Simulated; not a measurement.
# CsBiMoCl6Nd, r2SCAN: a self-consistent calculation at fixed positions

Program: an electronic-structure code (development build), plane waves with its own PAW datasets. The cell is a crystal's, with a point defect. It was generated, and needn't be a real material.

## Input

Lengths are in Å, energies in eV and positions fractional. Keys for the starting density, mixing and convergence are left out.

```yaml
crystal:
  lattice:
    - [-0.213632, 5.179062, 5.051751]
    - [5.017238, -0.157166, 4.995285]
    - [5.043286, 5.148644, -0.183214]
  atoms:
    - { symbol: Cs, position: [0.769576, 0.738945, 0.742436] }
    - { symbol: Bi, position: [0.239869, 0.255122, 0.256556] }
    - { symbol: Mo, position: [0.4885, 0.501507, 0.514966] }
    - { symbol: Cl, position: [0.246039, 0.741298, 0.745976] }
    - { symbol: Cl, position: [0.73285, 0.27744, 0.727312] }
    - { symbol: Cl, position: [0.73532, 0.263123, 0.267993] }
    - { symbol: Cl, position: [0.267085, 0.742505, 0.267023] }
    - { symbol: Cl, position: [0.740816, 0.72702, 0.261723] }
    - { symbol: Cl, position: [0.257945, 0.270538, 0.732322] }
    - { symbol: Nd, position: [0.016223, 0.98699, 0.000501] }
kpoints:
  mp_grid: { grid: [3, 3, 3], shift: [0.5, 0.5, 0.0] }
magnetization:
  spin_polarized: false
scf:
  occupations: { method: fermi_dirac }
  lower_state_search: standard
hamiltonian:
  pseudopotentials: { kind: paw }
  xc: r2scan
basis:
  ecutwfc: 500
```

## Result

- Free energy: -36920.9117 eV per cell, -3692.0912 eV per atom (its zero depends on the PAW datasets)
- Energy extrapolated to zero smearing: -36920.5955 eV per cell
- Valence electrons: 94
- k-points at the start of the run: 14
- Spin: not polarised

Electrons near each atom are the smooth valence density's integral over a sphere (radii in Å: Cs 1.40, Bi 1.40, Mo 1.40, Cl 1.28, Nd 1.40). The spheres may overlap, only waves up to 11 Å⁻¹ are summed, and the values aren't ionic charges.

| Atom | Electrons |
|---|---|
| Cs 1 | 6.68 |
| Bi 2 | 12.63 |
| Mo 3 | 12.66 |
| Cl 4 | 6.34 |
| Cl 5 | 6.29 |
| Cl 6 | 6.26 |
| Cl 7 | 6.28 |
| Cl 8 | 6.29 |
| Cl 9 | 6.33 |
| Nd 10 | 11.54 |

Long-wave Fourier components of the smooth valence density, as its integral over the cell times exp(-iG·r), in electrons:

| h k l | d, Å | Re | Im |
|---|---|---|---|
| 1 0 0 | 6.078 | -1.44 | -7.94 |
| 0 0 1 | 6.032 | -4.87 | -4.89 |
| 0 1 0 | 5.985 | -5.32 | -4.87 |
| 1 1 1 | 5.749 | -4.44 | 6.08 |
| 1 0 1 | 5.239 | 15.2 | -0.95 |
| 0 1 1 | 5.130 | 14.9 | 0.26 |
| 1 1 0 | 5.110 | 15.0 | 0.11 |
| 1 -1 0 | 3.735 | 22.3 | -1.93 |
| 1 0 -1 | 3.709 | 22.0 | 0.05 |
| 0 1 -1 | 3.706 | 22.5 | 2.75 |
| 2 1 1 | 3.612 | 21.9 | -0.07 |
| 1 1 2 | 3.599 | 21.9 | -0.63 |
| 1 2 1 | 3.538 | 21.5 | -1.13 |
| 1 -1 1 | 3.187 | 0.71 | -6.06 |

This state isn't known to be the ground state.
